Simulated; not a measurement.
# Ba2Na2O6B2, PBE: a self-consistent calculation at fixed positions

Program: an electronic-structure code (development build), plane waves with its own PAW datasets. The cell is a slab in vacuum. It was generated, and needn't be a real material.

## Input

Lengths are in Å, energies in eV and positions fractional. Keys for the starting density, mixing and convergence are left out.

```yaml
crystal:
  lattice:
    - [5.499115, 0.0, 0.0]
    - [2.77792, 4.899867, 0.0]
    - [0.0, 0.0, 24.08244016]
  atoms:
    - { symbol: Ba, position: [0.706024, 0.724152, 0.49228516] }
    - { symbol: Ba, position: [0.375557, 0.435027, 0.62143005] }
    - { symbol: Na, position: [0.984069, 0.042853, 0.42397783] }
    - { symbol: Na, position: [0.068385, 0.055348, 0.54778637] }
    - { symbol: O, position: [0.801836, 0.793943, 0.37856995] }
    - { symbol: O, position: [0.254623, 0.241076, 0.47510522] }
    - { symbol: O, position: [0.920531, 0.43847, 0.60323621] }
    - { symbol: O, position: [0.597272, 0.246483, 0.49941171] }
    - { symbol: O, position: [0.222951, 0.671458, 0.49970639] }
    - { symbol: O, position: [0.464506, 0.91334, 0.60641205] }
    - { symbol: B, position: [0.701746, 0.799069, 0.61104774] }
    - { symbol: B, position: [0.356799, 0.405184, 0.49593762] }
kpoints:
  mp_grid: { grid: [4, 4, 1], shift: [0.5, 0.0, 0.0] }
magnetization:
  spin_polarized: false
scf:
  occupations: { method: fermi_dirac }
hamiltonian:
  pseudopotentials: { kind: paw }
  xc: pbe
basis:
  ecutwfc: 420
```

## Result

- Free energy: -18590.8290 eV per cell, -1549.2357 eV per atom (its zero depends on the PAW datasets)
- Energy extrapolated to zero smearing: -18590.6309 eV per cell
- Valence electrons: 80
- k-points at the start of the run: 8
- Spin: not polarised

Electrons near each atom are the smooth valence density's integral over a sphere (radii in Å: Ba 1.40, Na 1.40, O 0.95, B 1.15). The spheres may overlap, only waves up to 11 Å⁻¹ are summed, and the values aren't ionic charges.

| Atom | Electrons |
|---|---|
| Ba 1 | 7.39 |
| Ba 2 | 7.35 |
| Na 3 | 8.22 |
| Na 4 | 8.44 |
| O 5 | 5.29 |
| O 6 | 5.79 |
| O 7 | 5.56 |
| O 8 | 6.04 |
| O 9 | 5.92 |
| O 10 | 6.04 |
| B 11 | 4.66 |
| B 12 | 6.72 |

Long-wave Fourier components of the smooth valence density, as its integral over the cell times exp(-iG·r), in electrons:

| h k l | d, Å | Re | Im |
|---|---|---|---|
| 0 0 1 | 24.082 | -70.2 | 8.68 |
| 0 0 2 | 12.041 | 45.9 | -12.3 |
| 0 0 3 | 8.027 | -18.9 | 9.20 |
| 0 0 4 | 6.021 | 0.59 | -1.52 |
| 0 1 0 | 4.900 | 5.85 | -0.17 |
| 0 0 5 | 4.816 | 3.97 | -6.25 |
| 1 1 0 | 4.808 | -2.46 | 1.35 |
| 0 1 1 | 4.801 | -2.91 | -4.57 |
| 0 1 -1 | 4.801 | -8.61 | 7.15 |
| 1 0 0 | 4.784 | 4.55 | -1.38 |
| 1 1 1 | 4.715 | 4.81 | -2.77 |
| 1 1 -1 | 4.715 | -3.47 | 0.92 |
| 1 0 1 | 4.692 | 0.61 | -3.68 |
| 1 0 -1 | 4.692 | -9.37 | 8.38 |

This state isn't known to be the ground state.
